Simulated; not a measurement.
# Cu4I4, r2SCAN: a self-consistent calculation at fixed positions

Program: an electronic-structure code (development build), plane waves with its own PAW datasets. The cell is a known structure type with other elements put in, then strained and with its atoms displaced. It was generated, and needn't be a real material.

## Input

Lengths are in Å, energies in eV and positions fractional. Keys for the starting density, mixing and convergence are left out.

```yaml
crystal:
  lattice:
    - [4.210593, -0.036424, -0.023846]
    - [-0.036424, 4.257683, 0.000208]
    - [-0.075265, 0.000655, 13.212209]
  atoms:
    - { symbol: Cu, position: [0.01945, 0.009648, 0.99731] }
    - { symbol: Cu, position: [0.514886, 0.96626, 0.497424] }
    - { symbol: Cu, position: [0.519304, 0.517583, 0.005338] }
    - { symbol: Cu, position: [0.014866, 0.500201, 0.505789] }
    - { symbol: I, position: [0.24023, 0.252122, 0.152432] }
    - { symbol: I, position: [0.254626, 0.250266, 0.654351] }
    - { symbol: I, position: [0.752087, 0.7675, 0.353841] }
    - { symbol: I, position: [0.730005, 0.777068, 0.836131] }
kpoints:
  mp_grid: { grid: [4, 4, 2], shift: [0.5, 0.0, 0.5] }
magnetization:
  spin_polarized: false
scf:
  occupations: { method: fermi_dirac }
  lower_state_search: "off"
hamiltonian:
  pseudopotentials: { kind: paw }
  xc: r2scan
basis:
  ecutwfc: 500
```

## Result

- Free energy: -56637.0514 eV per cell, -7079.6314 eV per atom (its zero depends on the PAW datasets)
- Energy extrapolated to zero smearing: -56637.0514 eV per cell
- Valence electrons: 144
- k-points at the start of the run: 16
- Spin: not polarised

Electrons near each atom are the smooth valence density's integral over a sphere (radii in Å: Cu 1.40, I 1.40). The spheres may overlap, only waves up to 11 Å⁻¹ are summed, and the values aren't ionic charges.

| Atom | Electrons |
|---|---|
| Cu 1 | 18.30 |
| Cu 2 | 18.43 |
| Cu 3 | 18.22 |
| Cu 4 | 18.36 |
| I 5 | 15.15 |
| I 6 | 15.12 |
| I 7 | 15.19 |
| I 8 | 15.09 |

Long-wave Fourier components of the smooth valence density, as its integral over the cell times exp(-iG·r), in electrons:

| h k l | d, Å | Re | Im |
|---|---|---|---|
| 0 0 1 | 13.212 | -1.35 | 1.22 |
| 0 0 2 | 6.606 | 49.6 | -1.68 |
| 0 0 3 | 4.404 | -0.86 | -4.52 |
| 0 1 0 | 4.257 | 3.07 | 4.03 |
| 1 0 0 | 4.210 | -1.01 | -0.08 |
| 0 1 -1 | 4.052 | 1.07 | -4.74 |
| 0 1 1 | 4.052 | 0.15 | -3.16 |
| 1 0 -1 | 4.024 | 0.16 | -0.62 |
| 1 0 1 | 3.998 | -0.66 | -2.02 |
| 0 1 -2 | 3.579 | 41.4 | -2.53 |
| 0 1 2 | 3.578 | -44.2 | 10.1 |
| 1 0 -2 | 3.569 | 43.4 | 1.22 |
| 1 0 2 | 3.532 | -42.0 | -1.95 |
| 0 0 4 | 3.303 | 27.9 | -2.55 |

This state isn't known to be the ground state.
